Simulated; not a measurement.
# Li8Se4Br4, a composed functional: a self-consistent calculation at fixed positions

Program: an electronic-structure code (development build), plane waves with its own PAW datasets. The cell is a known structure type with other elements put in, at an estimated volume. It was generated, and needn't be a real material.

## Input

Lengths are in Å, energies in eV and positions fractional. Keys for the starting density, mixing and convergence are left out.

```yaml
crystal:
  lattice:
    - [6.365175, 0.0, 0.0]
    - [7.4e-05, 6.365175, 0.0]
    - [3.7e-05, 3.7e-05, 8.373527]
  atoms:
    - { symbol: Li, position: [0.7501, 0.2501, 0.66262] }
    - { symbol: Li, position: [0.2499, 0.7499, 0.66262] }
    - { symbol: Li, position: [0.2501, 0.2499, 0.66261] }
    - { symbol: Li, position: [0.7499, 0.7501, 0.66261] }
    - { symbol: Li, position: [0.2501, 0.7501, 0.16262] }
    - { symbol: Li, position: [0.7499, 0.2499, 0.16261] }
    - { symbol: Li, position: [0.7501, 0.7499, 0.16261] }
    - { symbol: Li, position: [0.2499, 0.2501, 0.16261] }
    - { symbol: Se, position: [0.0, 0.0, 0.50689] }
    - { symbol: Se, position: [0.5, 0.5, 0.50689] }
    - { symbol: Se, position: [0.5, 0.5, 0.00689] }
    - { symbol: Se, position: [0.0, 0.0, 0.00689] }
    - { symbol: Br, position: [0.0, 0.5, 0.258] }
    - { symbol: Br, position: [0.5, 0.0, 0.258] }
    - { symbol: Br, position: [0.5, 0.0, 0.758] }
    - { symbol: Br, position: [0.0, 0.5, 0.758] }
kpoints:
  mp_grid: { grid: [3, 3, 2], shift: [0.5, 0.5, 0.0] }
magnetization:
  spin_polarized: false
scf:
  occupations: { method: fermi_dirac }
  lower_state_search: "off"
hamiltonian:
  pseudopotentials: { kind: paw }
  xc: { exchange: b88, correlation: pbe }
basis:
  ecutwfc: 420
```

## Result

- Free energy: -34754.6301 eV per cell, -2172.1644 eV per atom (its zero depends on the PAW datasets)
- Energy extrapolated to zero smearing: -34754.3376 eV per cell
- Valence electrons: 116
- k-points at the start of the run: 8
- Spin: not polarised

Electrons near each atom are the smooth valence density's integral over a sphere (radii in Å: Li 1.40, Se 1.40, Br 1.40). The spheres may overlap, only waves up to 11 Å⁻¹ are summed, and the values aren't ionic charges.

| Atom | Electrons |
|---|---|
| Li 1 | 2.89 |
| Li 2 | 2.89 |
| Li 3 | 2.89 |
| Li 4 | 2.89 |
| Li 5 | 2.89 |
| Li 6 | 2.89 |
| Li 7 | 2.89 |
| Li 8 | 2.89 |
| Se 9 | 14.84 |
| Se 10 | 14.84 |
| Se 11 | 14.84 |
| Se 12 | 14.84 |
| Br 13 | 6.17 |
| Br 14 | 6.17 |
| Br 15 | 6.17 |
| Br 16 | 6.17 |

Long-wave Fourier components of the smooth valence density, as its integral over the cell times exp(-iG·r), in electrons:

| h k l | d, Å | Re | Im |
|---|---|---|---|
| 1 1 0 | 4.501 | 34.0 | 0.00 |
| 1 -1 0 | 4.501 | 34.0 | 0.00 |
| 0 0 2 | 4.187 | 26.2 | -18.4 |
| 0 2 0 | 3.183 | 42.9 | 0.00 |
| 2 0 0 | 3.183 | 42.9 | 0.00 |
| 1 1 2 | 3.066 | 56.0 | -5.06 |
| 1 1 -2 | 3.066 | 55.9 | 5.06 |
| 1 -1 2 | 3.066 | 56.0 | -5.06 |
| 1 -1 -2 | 3.066 | 56.0 | 5.06 |
| 0 2 2 | 2.534 | 36.5 | 9.36 |
| 2 0 2 | 2.534 | 36.5 | 9.36 |
| 0 2 -2 | 2.534 | 36.5 | -9.36 |
| 2 0 -2 | 2.534 | 36.5 | -9.36 |

This state isn't known to be the ground state.
